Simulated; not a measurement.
# NaO2, r2SCAN: a self-consistent calculation at fixed positions

Program: an electronic-structure code (development build), plane waves with its own PAW datasets. The system is an isolated atom, molecule or cluster in a periodic box.

## Input

Lengths are in Å, energies in eV and positions fractional. Keys for the starting density, mixing and convergence are left out.

```yaml
crystal:
  lattice:
    - [10.630131, 0.0, 0.0]
    - [0.0, 7.791444, 0.0]
    - [0.0, 0.0, 10.232]
  atoms:
    - { symbol: Na, position: [0.500266004, 0.502035523, 0.501760539], spin: 2.13 }
    - { symbol: O, position: [0.344381785, 0.502915847, 0.37127439], spin: 3.0 }
    - { symbol: O, position: [0.655618215, 0.497084153, 0.62872561], spin: 3.0 }
kpoints:
  mp_grid: { grid: [1, 1, 1], shift: [0.0, 0.0, 0.0] }
magnetization:
  spin_polarized: true
scf:
  occupations: { method: fermi_dirac }
  lower_state_search: "off"
hamiltonian:
  pseudopotentials: { kind: paw }
  xc: r2scan
basis:
  ecutwfc: 500
```

## Result

- Free energy: -2617.9164 eV per cell, -872.6388 eV per atom (its zero depends on the PAW datasets)
- Valence electrons: 21
- Spin: collinear
- Total spin moment of the cell: about 3.0 μB

Electrons near each atom are the smooth valence density's integral over a sphere (radii in Å: Na 1.40, O 0.95). The spheres may overlap, only waves up to 11 Å⁻¹ are summed, and the values aren't ionic charges. The spin moments are the program's own, from other spheres that don't overlap.

| Atom | Electrons | Spin moment, μB |
|---|---|---|
| Na 1 | 8.45 | 0.00 |
| O 2 | 5.23 | 1.29 |
| O 3 | 5.24 | 1.27 |

Long-wave Fourier components of the smooth valence density, as its integral over the cell times exp(-iG·r), in electrons:

| h k l | d, Å | Re | Im |
|---|---|---|---|
| 1 0 0 | 10.630 | -15.0 | 0.02 |
| 0 0 1 | 10.232 | -16.6 | 0.09 |
| 0 1 0 | 7.791 | -20.0 | 0.10 |
| 1 0 1 | 7.372 | 5.38 | -0.11 |
| 1 0 -1 | 7.372 | 19.8 | 0.07 |
| 1 1 0 | 6.284 | 14.5 | -0.12 |
| 1 -1 0 | 6.284 | 14.2 | 0.08 |
| 0 1 1 | 6.199 | 16.0 | -0.19 |
| 0 1 -1 | 6.199 | 15.7 | -0.01 |
| 1 1 1 | 5.355 | -5.49 | 0.20 |
| 1 1 -1 | 5.355 | -18.9 | 0.03 |
| 1 -1 1 | 5.355 | -5.10 | 0.00 |
| 1 -1 -1 | 5.355 | -18.8 | -0.17 |
| 2 0 0 | 5.315 | 3.47 | -0.03 |

This state isn't known to be the ground state.
